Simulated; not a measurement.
# Cd3NCa2P4, a composed functional: a self-consistent calculation at fixed positions

Program: an electronic-structure code (development build), plane waves with its own PAW datasets. The cell is a crystal's, with a point defect. It was generated, and needn't be a real material.

## Input

Lengths are in Å, energies in eV and positions fractional. Keys for the starting density, mixing and convergence are left out.

```yaml
crystal:
  lattice:
    - [6.251834, 3.63044, 0.023492]
    - [-2.068401, 3.603518, 0.016658]
    - [2.097333, 3.651842, 6.856072]
  atoms:
    - { symbol: Cd, position: [0.348725, 0.677193, 0.626839] }
    - { symbol: "N", position: [0.860794, 0.156906, 0.637042] }
    - { symbol: Cd, position: [0.13712, 0.820538, 0.371878] }
    - { symbol: Cd, position: [0.646558, 0.292941, 0.367943] }
    - { symbol: Ca, position: [0.010046, 0.971849, 0.997742] }
    - { symbol: Ca, position: [0.510053, 0.544254, 0.984386] }
    - { symbol: P, position: [0.007313, 0.362995, 0.258066] }
    - { symbol: P, position: [0.557494, 0.856433, 0.250234] }
    - { symbol: P, position: [0.44651, 0.153271, 0.768105] }
    - { symbol: P, position: [0.940649, 0.644769, 0.765467] }
kpoints:
  mp_grid: { grid: [3, 5, 3], shift: [0.5, 0.5, 0.0] }
magnetization:
  spin_polarized: false
scf:
  occupations: { method: gaussian, width: 0.0592 }
  lower_state_search: "off"
hamiltonian:
  pseudopotentials: { kind: paw }
  xc: { exchange: r2scan, correlation: pbe }
total_charge: -1
basis:
  ecutwfc: 500
```

## Result

- Free energy: -31859.6450 eV per cell, -3185.9645 eV per atom (its zero depends on the PAW datasets)
- Energy extrapolated to zero smearing: -31859.6398 eV per cell
- Valence electrons: 106
- k-points at the start of the run: 23
- Spin: not polarised

Electrons near each atom are the smooth valence density's integral over a sphere (radii in Å: Cd 1.40, N 1.02, Ca 1.40, P 1.39). The spheres may overlap, only waves up to 11 Å⁻¹ are summed, and the values aren't ionic charges.

| Atom | Electrons |
|---|---|
| Cd 1 | 18.95 |
| N 2 | 4.34 |
| Cd 3 | 18.78 |
| Cd 4 | 19.06 |
| Ca 5 | 8.54 |
| Ca 6 | 8.47 |
| P 7 | 4.74 |
| P 8 | 4.79 |
| P 9 | 4.66 |
| P 10 | 4.46 |

Long-wave Fourier components of the smooth valence density, as its integral over the cell times exp(-iG·r), in electrons:

| h k l | d, Å | Re | Im |
|---|---|---|---|
| 0 0 1 | 6.836 | -22.9 | -9.09 |
| 1 0 1 | 6.408 | 14.0 | 0.97 |
| 1 0 0 | 6.374 | -6.46 | -9.07 |
| 0 1 1 | 3.984 | -6.52 | -9.68 |
| 0 1 0 | 3.966 | -2.16 | 12.8 |
| 1 0 2 | 3.866 | -9.81 | 4.48 |
| 1 0 -1 | 3.844 | -4.25 | 12.3 |
| 2 0 1 | 3.615 | -18.4 | 7.00 |
| 1 1 1 | 3.610 | -17.0 | -12.3 |
| 1 -1 0 | 3.595 | -14.6 | -9.31 |
| 0 0 2 | 3.418 | 0.19 | 13.5 |
| 1 1 2 | 3.206 | 3.81 | 8.25 |
| 2 0 2 | 3.204 | 49.0 | -0.18 |
| 2 0 0 | 3.187 | 7.30 | -11.1 |

This state isn't known to be the ground state.
